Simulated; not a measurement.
# Cs2Fe4Sb3Hg, r2SCAN: a self-consistent calculation at fixed positions

Program: an electronic-structure code (development build), plane waves with its own PAW datasets. The cell is a crystal's, with a point defect. It was generated, and needn't be a real material.

## Input

Lengths are in Å, energies in eV and positions fractional. Keys for the starting density, mixing and convergence are left out.

```yaml
crystal:
  lattice:
    - [-2.053609, 2.052706, 7.466121]
    - [4.100047, -0.002128, -0.001385]
    - [-0.004255, 8.202866, 0.001017]
  atoms:
    - { symbol: Cs, position: [0.000573, 0.014628, 0.002974] }
    - { symbol: Cs, position: [0.992665, 0.979188, 0.488726] }
    - { symbol: Fe, position: [0.492886, 0.248134, 0.640823] }
    - { symbol: Fe, position: [0.499986, 0.236262, 0.124533] }
    - { symbol: Fe, position: [0.509141, 0.744366, 0.869324] }
    - { symbol: Fe, position: [0.515869, 0.775387, 0.370615] }
    - { symbol: Sb, position: [0.740355, 0.350308, 0.317514] }
    - { symbol: Hg, position: [0.7396, 0.386256, 0.830264] }
    - { symbol: Sb, position: [0.249603, 0.642559, 0.179956] }
    - { symbol: Sb, position: [0.256054, 0.608906, 0.674415] }
kpoints:
  mp_grid: { grid: [3, 5, 3], shift: [0.5, 0.0, 0.5] }
magnetization:
  spin_polarized: false
scf:
  occupations: { method: cold, width: 0.021 }
  lower_state_search: "off"
hamiltonian:
  pseudopotentials: { kind: paw }
  xc: r2scan
basis:
  ecutwfc: 500
```

## Result

- Free energy: -62631.9437 eV per cell, -6263.1944 eV per atom (its zero depends on the PAW datasets)
- Energy extrapolated to zero smearing: -62631.9441 eV per cell
- Valence electrons: 147
- k-points at the start of the run: 23
- Spin: not polarised

Electrons near each atom are the smooth valence density's integral over a sphere (radii in Å: Cs 1.40, Fe 1.40, Sb 1.40, Hg 1.40). The spheres may overlap, only waves up to 11 Å⁻¹ are summed, and the values aren't ionic charges.

| Atom | Electrons |
|---|---|
| Cs 1 | 6.76 |
| Cs 2 | 6.76 |
| Fe 3 | 15.31 |
| Fe 4 | 15.33 |
| Fe 5 | 15.30 |
| Fe 6 | 15.37 |
| Sb 7 | 13.22 |
| Hg 8 | 18.71 |
| Sb 9 | 13.14 |
| Sb 10 | 13.15 |

Long-wave Fourier components of the smooth valence density, as its integral over the cell times exp(-iG·r), in electrons:

| h k l | d, Å | Re | Im |
|---|---|---|---|
| 0 0 1 | 7.909 | 3.96 | 3.98 |
| 1 0 0 | 7.465 | -48.1 | 6.75 |
| 1 0 1 | 6.331 | -3.94 | 0.79 |
| 1 0 -1 | 4.827 | 1.81 | 5.35 |
| 1 0 2 | 3.955 | -26.1 | -2.47 |
| 0 0 2 | 3.955 | -23.3 | 4.44 |
| 1 -1 0 | 3.954 | -23.5 | -3.56 |
| 0 1 0 | 3.953 | -20.8 | -3.29 |
| 2 0 1 | 3.785 | -3.27 | -3.60 |
| 2 0 0 | 3.733 | 13.2 | -4.84 |
| 1 -1 1 | 3.642 | 2.14 | -0.63 |
| 0 1 1 | 3.638 | 0.08 | -10.6 |
| 0 1 -1 | 3.442 | -5.57 | 5.44 |
| 1 -1 -1 | 3.441 | -4.51 | -7.50 |

This state isn't known to be the ground state.
